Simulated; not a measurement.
# BrNC7H4, r2SCAN: a self-consistent calculation at fixed positions

Program: an electronic-structure code (development build), plane waves with its own PAW datasets. The cell comes from a database entry, at a slightly scaled volume.

## Input

Lengths are in Å, energies in eV and positions fractional. Keys for the starting density, mixing and convergence are left out.

```yaml
crystal:
  lattice:
    - [4.732581, 4.250087, 0.0]
    - [4.732581, -4.250087, 0.0]
    - [0.021143, 0.0, -4.106585]
  atoms:
    - { symbol: Br, position: [0.10141, 0.10141, 0.01163] }
    - { symbol: "N", position: [0.771, 0.771, 0.818] }
    - { symbol: C, position: [0.2787, 0.2787, 0.214] }
    - { symbol: C, position: [0.4818, 0.1998, 0.29] }
    - { symbol: C, position: [0.1998, 0.4818, 0.29] }
    - { symbol: H, position: [0.540065, 0.042613, 0.225478] }
    - { symbol: H, position: [0.042613, 0.540065, 0.225478] }
    - { symbol: C, position: [0.61, 0.3276, 0.452] }
    - { symbol: C, position: [0.3276, 0.61, 0.452] }
    - { symbol: H, position: [0.767439, 0.268779, 0.514226] }
    - { symbol: H, position: [0.268779, 0.767439, 0.514226] }
    - { symbol: C, position: [0.5322, 0.5322, 0.533] }
    - { symbol: C, position: [0.6666, 0.6666, 0.691] }
kpoints:
  mp_grid: { grid: [3, 3, 5], shift: [0.0, 0.0, 0.5] }
magnetization:
  spin_polarized: false
scf:
  occupations: { method: gaussian, width: 0.0421 }
  lower_state_search: "off"
hamiltonian:
  pseudopotentials: { kind: paw }
  xc: r2scan
basis:
  ecutwfc: 500
```

## Result

- Free energy: -5001.6981 eV per cell, -384.7460 eV per atom (its zero depends on the PAW datasets)
- Energy extrapolated to zero smearing: -5001.6981 eV per cell
- Valence electrons: 44
- k-points at the start of the run: 16
- Spin: not polarised

Electrons near each atom are the smooth valence density's integral over a sphere (radii in Å: Br 1.40, N 1.02, C 1.06, H 0.66). The spheres may overlap, only waves up to 11 Å⁻¹ are summed, and the values aren't ionic charges.

| Atom | Electrons |
|---|---|
| Br 1 | 6.25 |
| N 2 | 5.38 |
| C 3 | 4.64 |
| C 4 | 4.79 |
| C 5 | 4.79 |
| H 6 | 0.90 |
| H 7 | 0.90 |
| C 8 | 4.75 |
| C 9 | 4.75 |
| H 10 | 0.91 |
| H 11 | 0.91 |
| C 12 | 4.89 |
| C 13 | 5.10 |

Long-wave Fourier components of the smooth valence density, as its integral over the cell times exp(-iG·r), in electrons:

| h k l | d, Å | Re | Im |
|---|---|---|---|
| 0 1 0 | 6.324 | -7.32 | -3.18 |
| 1 0 0 | 6.324 | -7.32 | -3.18 |
| 1 1 0 | 4.732 | -0.89 | 2.46 |
| 1 -1 0 | 4.250 | 12.0 | 0.00 |
| 0 0 1 | 4.107 | -5.64 | -5.05 |
| 0 1 1 | 3.450 | -1.59 | 0.64 |
| 1 0 1 | 3.450 | -1.59 | 0.64 |
| 0 1 -1 | 3.439 | 20.5 | -2.76 |
| 1 0 -1 | 3.439 | 20.5 | -2.76 |
| 0 2 0 | 3.162 | -4.37 | -5.81 |
| 2 0 0 | 3.162 | -4.37 | -5.81 |
| 1 1 1 | 3.110 | -0.59 | -3.05 |
| 1 1 -1 | 3.094 | -15.1 | -3.25 |
| 1 2 0 | 2.958 | -0.33 | -4.54 |

This state isn't known to be the ground state.
